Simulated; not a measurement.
# Lu, r2SCAN: a self-consistent calculation at fixed positions

Program: an electronic-structure code (development build), plane waves with its own PAW datasets. The system is an isolated atom, molecule or cluster in a periodic box.

## Input

Lengths are in Å, energies in eV and positions fractional. Keys for the starting density, mixing and convergence are left out.

```yaml
crystal:
  lattice:
    - [9.643473, 0.0, 0.0]
    - [0.0, 9.05276, 0.0]
    - [0.0, 0.0, 9.028013]
  atoms:
    - { symbol: Lu, position: [0.827377, 0.710023, 0.383163] }
kpoints:
  mp_grid: { grid: [1, 1, 1], shift: [0.0, 0.0, 0.0] }
magnetization:
  spin_polarized: false
scf:
  occupations: { method: methfessel_paxton, width: 0.0101 }
  lower_state_search: "off"
hamiltonian:
  pseudopotentials: { kind: paw }
  xc: r2scan
basis:
  ecutwfc: 500
```

## Result

- Free energy: -14738.8449 eV per cell, -14738.8449 eV per atom (its zero depends on the PAW datasets)
- Energy extrapolated to zero smearing: -14738.8442 eV per cell
- Valence electrons: 25
- k-points at the start of the run: 1
- Spin: not polarised

Electrons near each atom are the smooth valence density's integral over a sphere (radii in Å: Lu 1.40). The spheres may overlap, only waves up to 11 Å⁻¹ are summed, and the values aren't ionic charges.

| Atom | Electrons |
|---|---|
| Lu 1 | 22.68 |

Long-wave Fourier components of the smooth valence density, as its integral over the cell times exp(-iG·r), in electrons:

| h k l | d, Å | Re | Im |
|---|---|---|---|
| 1 0 0 | 9.643 | 11.1 | 21.0 |
| 0 1 0 | 9.053 | -5.85 | 22.8 |
| 0 0 1 | 9.028 | -17.5 | -15.7 |
| 1 1 0 | 6.600 | -21.9 | 5.25 |
| 1 -1 0 | 6.600 | 16.7 | -15.1 |
| 1 0 1 | 6.591 | 5.53 | -21.8 |
| 1 0 -1 | 6.591 | -21.2 | -7.73 |
| 0 1 1 | 6.393 | 18.5 | -12.3 |
| 0 1 -1 | 6.393 | -10.3 | -19.7 |
| 1 1 1 | 5.328 | 18.8 | 10.3 |
| 1 1 -1 | 5.328 | 12.1 | -17.7 |
| 1 -1 1 | 5.328 | -21.4 | 0.07 |
| 1 -1 -1 | 5.328 | -2.12 | 21.3 |
| 2 0 0 | 4.822 | -11.9 | 17.4 |

This state isn't known to be the ground state.
